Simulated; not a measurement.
# In11Ba3, a composed functional: a self-consistent calculation at fixed positions

Program: an electronic-structure code (development build), plane waves with its own PAW datasets. The cell is a known structure type with other elements put in, at an estimated volume. It was generated, and needn't be a real material.

## Input

Lengths are in Å, energies in eV and positions fractional. Keys for the starting density, mixing and convergence are left out.

```yaml
crystal:
  lattice:
    - [-2.48404, 7.184791, 5.654234]
    - [4.968081, 0.0, 0.0]
    - [2.48404, 7.184791, -5.654234]
  atoms:
    - { symbol: In, position: [0.5, 0.0, 0.5] }
    - { symbol: In, position: [0.69543, 0.5, 0.69543] }
    - { symbol: In, position: [0.30457, 0.5, 0.30457] }
    - { symbol: In, position: [0.7152, 0.34257, 0.03006] }
    - { symbol: In, position: [0.96994, 0.34257, 0.2848] }
    - { symbol: In, position: [0.2848, 0.65743, 0.96994] }
    - { symbol: In, position: [0.03006, 0.65743, 0.7152] }
    - { symbol: In, position: [0.42283, 0.14751, 0.12781] }
    - { symbol: In, position: [0.87219, 0.14751, 0.57717] }
    - { symbol: In, position: [0.57717, 0.85249, 0.87219] }
    - { symbol: In, position: [0.12781, 0.85249, 0.42283] }
    - { symbol: Ba, position: [0.0, 0.0, 0.0] }
    - { symbol: Ba, position: [0.31016, 0.31016, 0.68984] }
    - { symbol: Ba, position: [0.68984, 0.68984, 0.31016] }
kpoints:
  mp_grid: { grid: [2, 4, 2], shift: [0.0, 0.5, 0.0] }
magnetization:
  spin_polarized: false
scf:
  occupations: { method: cold, width: 0.0119 }
  lower_state_search: "off"
hamiltonian:
  pseudopotentials: { kind: paw }
  xc: { exchange: slater, correlation: vwn5 }
basis:
  ecutwfc: 420
```

## Result

- Free energy: -77377.3660 eV per cell, -5526.9547 eV per atom (its zero depends on the PAW datasets)
- Energy extrapolated to zero smearing: -77377.3656 eV per cell
- Valence electrons: 173
- k-points at the start of the run: 6
- Spin: not polarised

Electrons near each atom are the smooth valence density's integral over a sphere (radii in Å: In 1.40, Ba 1.40). The spheres may overlap, only waves up to 11 Å⁻¹ are summed, and the values aren't ionic charges.

| Atom | Electrons |
|---|---|
| In 1 | 11.47 |
| In 2 | 11.51 |
| In 3 | 11.51 |
| In 4 | 11.55 |
| In 5 | 11.55 |
| In 6 | 11.55 |
| In 7 | 11.55 |
| In 8 | 11.51 |
| In 9 | 11.51 |
| In 10 | 11.51 |
| In 11 | 11.51 |
| Ba 12 | 7.40 |
| Ba 13 | 7.42 |
| Ba 14 | 7.42 |

Long-wave Fourier components of the smooth valence density, as its integral over the cell times exp(-iG·r), in electrons:

| h k l | d, Å | Re | Im |
|---|---|---|---|
| 1 0 0 | 8.887 | -4.06 | 0.00 |
| 0 0 1 | 8.887 | -4.06 | 0.00 |
| 1 0 1 | 7.185 | -27.9 | 0.00 |
| 1 0 -1 | 5.654 | 0.06 | 0.00 |
| 0 1 1 | 4.695 | -19.8 | 0.00 |
| 1 -1 0 | 4.695 | -19.8 | 0.00 |
| 0 1 0 | 4.548 | -6.52 | 0.00 |
| 1 -1 -1 | 4.548 | -6.47 | 0.00 |
| 2 0 0 | 4.443 | 2.89 | 0.00 |
| 0 0 2 | 4.443 | 2.89 | 0.00 |
| 1 0 2 | 4.410 | 3.38 | 0.00 |
| 2 0 1 | 4.410 | 3.38 | 0.00 |
| 0 1 2 | 3.843 | 4.22 | 0.00 |
| 1 1 1 | 3.843 | 4.22 | 0.00 |

This state isn't known to be the ground state.
